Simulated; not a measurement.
# ErAgCs2Br6, r2SCAN +U: a self-consistent calculation at fixed positions

Program: an electronic-structure code (development build), plane waves with its own PAW datasets. The cell is a known structure type with other elements put in, at an estimated volume. It was generated, and needn't be a real material.

## Input

Lengths are in Å, energies in eV and positions fractional. Keys for the starting density, mixing and convergence are left out.

```yaml
crystal:
  lattice:
    - [0.0, 5.73610143, 5.73610143]
    - [5.73610143, 0.0, 5.73610143]
    - [5.73610143, 5.73610143, 0.0]
  atoms:
    - { symbol: Er, position: [0.0, 0.0, 0.0], spin: 3.0 }
    - { symbol: Ag, position: [0.5, 0.5, 0.5] }
    - { symbol: Cs, position: [0.25, 0.25, 0.25] }
    - { symbol: Cs, position: [0.75, 0.75, 0.75] }
    - { symbol: Br, position: [0.75278493, 0.24721507, 0.24721507] }
    - { symbol: Br, position: [0.24721507, 0.75278493, 0.75278493] }
    - { symbol: Br, position: [0.24721507, 0.75278493, 0.24721507] }
    - { symbol: Br, position: [0.75278493, 0.24721507, 0.75278493] }
    - { symbol: Br, position: [0.24721507, 0.24721507, 0.75278493] }
    - { symbol: Br, position: [0.75278493, 0.75278493, 0.24721507] }
kpoints:
  mp_grid: { grid: [3, 3, 3], shift: [0.0, 0.0, 0.0] }
magnetization:
  spin_polarized: true
scf:
  occupations: { method: fermi_dirac, width: 0.0729 }
hamiltonian:
  pseudopotentials: { kind: paw }
  xc: r2scan
  hubbard:
    projectors: all-electron-ortho-atomic
    sites: [{ species: Er, l: f, u_eff: 4.45 }]
basis:
  ecutwfc: 500
```

## Result

- Free energy: -47850.4287 eV per cell, -4785.0429 eV per atom (its zero depends on the PAW datasets)
- Energy extrapolated to zero smearing: -47850.4287 eV per cell
- Valence electrons: 101
- k-points at the start of the run: 14 (the crystal's symmetry wasn't imposed)
- Spin: collinear
- Total spin moment of the cell: about 3.0 μB

Electrons near each atom are the smooth valence density's integral over a sphere (radii in Å: Er 1.40, Ag 1.40, Cs 1.40, Br 1.40). The spheres may overlap, only waves up to 11 Å⁻¹ are summed, and the values aren't ionic charges. The spin moments are the program's own, from other spheres that don't overlap.

| Atom | Electrons | Spin moment, μB |
|---|---|---|
| Er 1 | 19.62 | 3.01 |
| Ag 2 | 17.82 | 0.00 |
| Cs 3 | 6.66 | 0.00 |
| Cs 4 | 6.66 | 0.00 |
| Br 5 | 6.11 | 0.00 |
| Br 6 | 6.11 | 0.00 |
| Br 7 | 6.11 | -0.01 |
| Br 8 | 6.11 | -0.01 |
| Br 9 | 6.11 | -0.01 |
| Br 10 | 6.11 | -0.01 |

Eigenvalues of the Hubbard occupation matrices (spin up; spin down):

- Er 1 4f: 1.00 1.00 1.00 1.00 1.00 1.00 1.00; 0.00 0.01 0.01 1.00 1.00 1.00 1.00

Long-wave Fourier components of the smooth valence density, as its integral over the cell times exp(-iG·r), in electrons:

| h k l | d, Å | Re | Im |
|---|---|---|---|
| 0 0 1 | 6.623 | 2.89 | 0.00 |
| 0 1 0 | 6.623 | 2.89 | 0.00 |
| 1 0 0 | 6.623 | 2.88 | 0.00 |
| 1 1 1 | 6.623 | 2.88 | 0.00 |
| 0 1 1 | 5.736 | 34.1 | 0.00 |
| 1 0 1 | 5.736 | 34.1 | 0.00 |
| 1 1 0 | 5.736 | 34.1 | 0.00 |
| 1 2 1 | 4.056 | 32.2 | 0.00 |
| 2 1 1 | 4.056 | 32.2 | 0.00 |
| 0 1 -1 | 4.056 | 32.2 | 0.00 |
| 1 0 -1 | 4.056 | 32.2 | 0.00 |
| 1 1 2 | 4.056 | 32.2 | 0.00 |
| 1 -1 0 | 4.056 | 32.2 | 0.00 |
| 0 1 2 | 3.459 | 1.51 | 0.00 |

This state isn't known to be the ground state. An open f shell has many self-consistent states, and a run often ends in a higher one.
